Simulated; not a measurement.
# OH2, PBE: a self-consistent calculation at fixed positions

Program: an electronic-structure code (development build), plane waves with its own PAW datasets. The system is an isolated atom, molecule or cluster in a periodic box.

## Input

Lengths are in Å, energies in eV and positions fractional. Keys for the starting density, mixing and convergence are left out.

```yaml
crystal:
  lattice:
    - [11.669432, 0.0, 0.0]
    - [0.0, 12.094494, 0.0]
    - [0.0, 0.0, 11.445414]
  atoms:
    - { symbol: O, position: [0.480870709, 0.515214512, 0.473008284] }
    - { symbol: H, position: [0.536072063, 0.552376854, 0.526991716] }
    - { symbol: H, position: [0.463927937, 0.447623146, 0.516947577] }
kpoints:
  mp_grid: { grid: [1, 1, 1], shift: [0.0, 0.0, 0.0] }
magnetization:
  spin_polarized: false
scf:
  occupations: { method: gaussian, width: 0.1133 }
  lower_state_search: "off"
hamiltonian:
  pseudopotentials: { kind: paw }
  xc: pbe
basis:
  ecutwfc: 420
```

## Result

- Free energy: -599.1968 eV per cell, -199.7323 eV per atom (its zero depends on the PAW datasets)
- Energy extrapolated to zero smearing: -599.1968 eV per cell
- Valence electrons: 8
- k-points at the start of the run: 1
- Spin: not polarised

Electrons near each atom are the smooth valence density's integral over a sphere (radii in Å: O 0.95, H 0.66). The spheres may overlap, only waves up to 11 Å⁻¹ are summed, and the values aren't ionic charges.

| Atom | Electrons |
|---|---|
| O 1 | 5.91 |
| H 2 | 0.98 |
| H 3 | 1.02 |

Long-wave Fourier components of the smooth valence density, as its integral over the cell times exp(-iG·r), in electrons:

| h k l | d, Å | Re | Im |
|---|---|---|---|
| 0 1 0 | 12.095 | -7.71 | 0.62 |
| 1 0 0 | 11.669 | -7.70 | -0.77 |
| 0 0 1 | 11.445 | -7.67 | -0.90 |
| 1 1 0 | 8.398 | 7.44 | 0.15 |
| 1 -1 0 | 8.398 | 7.42 | 1.34 |
| 0 1 1 | 8.313 | 7.48 | 0.29 |
| 0 1 -1 | 8.313 | 7.32 | -1.47 |
| 1 0 1 | 8.171 | 7.27 | 1.61 |
| 1 0 -1 | 8.171 | 7.51 | -0.13 |
| 1 1 1 | 6.771 | -7.10 | -1.03 |
| 1 1 -1 | 6.771 | -7.17 | 0.73 |
| 1 -1 1 | 6.771 | -6.93 | -2.12 |
| 1 -1 -1 | 6.771 | -7.32 | -0.46 |
| 0 2 0 | 6.047 | 6.92 | -1.14 |

This state isn't known to be the ground state.
